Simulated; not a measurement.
# Si4Bi4, a composed functional: a self-consistent calculation at fixed positions

Program: an electronic-structure code (development build), plane waves with its own PAW datasets. The cell is a known structure type with other elements put in, at an estimated volume, with no exact symmetry. It was generated, and needn't be a real material.

## Input

Lengths are in Å, energies in eV and positions fractional. Keys for the starting density, mixing and convergence are left out.

```yaml
crystal:
  lattice:
    - [8.10936551, -0.01689962, 0.05945162]
    - [-0.00819544, 3.85658158, 0.00682292]
    - [0.04291894, 0.01015703, 5.8738599]
  atoms:
    - { symbol: Si, position: [0.033992, 0.329397, 0.588409] }
    - { symbol: Si, position: [0.440621, 0.745856, 0.099478] }
    - { symbol: Si, position: [0.506695, 0.269537, 0.857567] }
    - { symbol: Si, position: [0.975862, 0.770948, 0.417028] }
    - { symbol: Bi, position: [0.186264, 0.25506, 0.081449] }
    - { symbol: Bi, position: [0.321437, 0.79377, 0.634305] }
    - { symbol: Bi, position: [0.694581, 0.295905, 0.357332] }
    - { symbol: Bi, position: [0.810393, 0.788492, 0.875792] }
kpoints:
  mp_grid: { grid: [3, 5, 3], shift: [0.0, 0.0, 0.0] }
magnetization:
  spin_polarized: false
scf:
  occupations: { method: fermi_dirac }
  lower_state_search: "off"
hamiltonian:
  pseudopotentials: { kind: paw }
  xc:
    exchange: { pbe: { weight: 1.0, kappa: 0.523, mu: 0.1292 } }
    correlation: lda
basis:
  ecutwfc: 420
```

## Result

- Free energy: -51840.6370 eV per cell, -6480.0796 eV per atom (its zero depends on the PAW datasets)
- Energy extrapolated to zero smearing: -51840.5758 eV per cell
- Valence electrons: 76
- k-points at the start of the run: 23
- Spin: not polarised

Electrons near each atom are the smooth valence density's integral over a sphere (radii in Å: Si 1.40, Bi 1.40). The spheres may overlap, only waves up to 11 Å⁻¹ are summed, and the values aren't ionic charges.

| Atom | Electrons |
|---|---|
| Si 1 | 3.60 |
| Si 2 | 3.36 |
| Si 3 | 3.39 |
| Si 4 | 3.60 |
| Bi 5 | 12.87 |
| Bi 6 | 12.90 |
| Bi 7 | 12.79 |
| Bi 8 | 12.79 |

Long-wave Fourier components of the smooth valence density, as its integral over the cell times exp(-iG·r), in electrons:

| h k l | d, Å | Re | Im |
|---|---|---|---|
| 1 0 0 | 8.109 | -0.07 | -0.64 |
| 0 0 1 | 5.873 | 2.81 | 2.87 |
| 1 0 1 | 4.790 | 8.27 | -2.41 |
| 1 0 -1 | 4.724 | 1.73 | -1.62 |
| 2 0 0 | 4.054 | -21.6 | 2.09 |
| 0 1 0 | 3.857 | 0.97 | -0.01 |
| 1 -1 0 | 3.489 | 0.56 | -1.38 |
| 1 1 0 | 3.477 | -0.20 | -2.98 |
| 2 0 1 | 3.360 | -18.3 | -1.20 |
| 2 0 -1 | 3.314 | 13.0 | -1.58 |
| 0 1 1 | 3.229 | -17.9 | 2.83 |
| 0 1 -1 | 3.219 | 20.8 | -6.47 |
| 1 1 1 | 3.005 | -19.5 | 0.43 |
| 1 -1 1 | 3.003 | 18.8 | 5.42 |

This state isn't known to be the ground state.
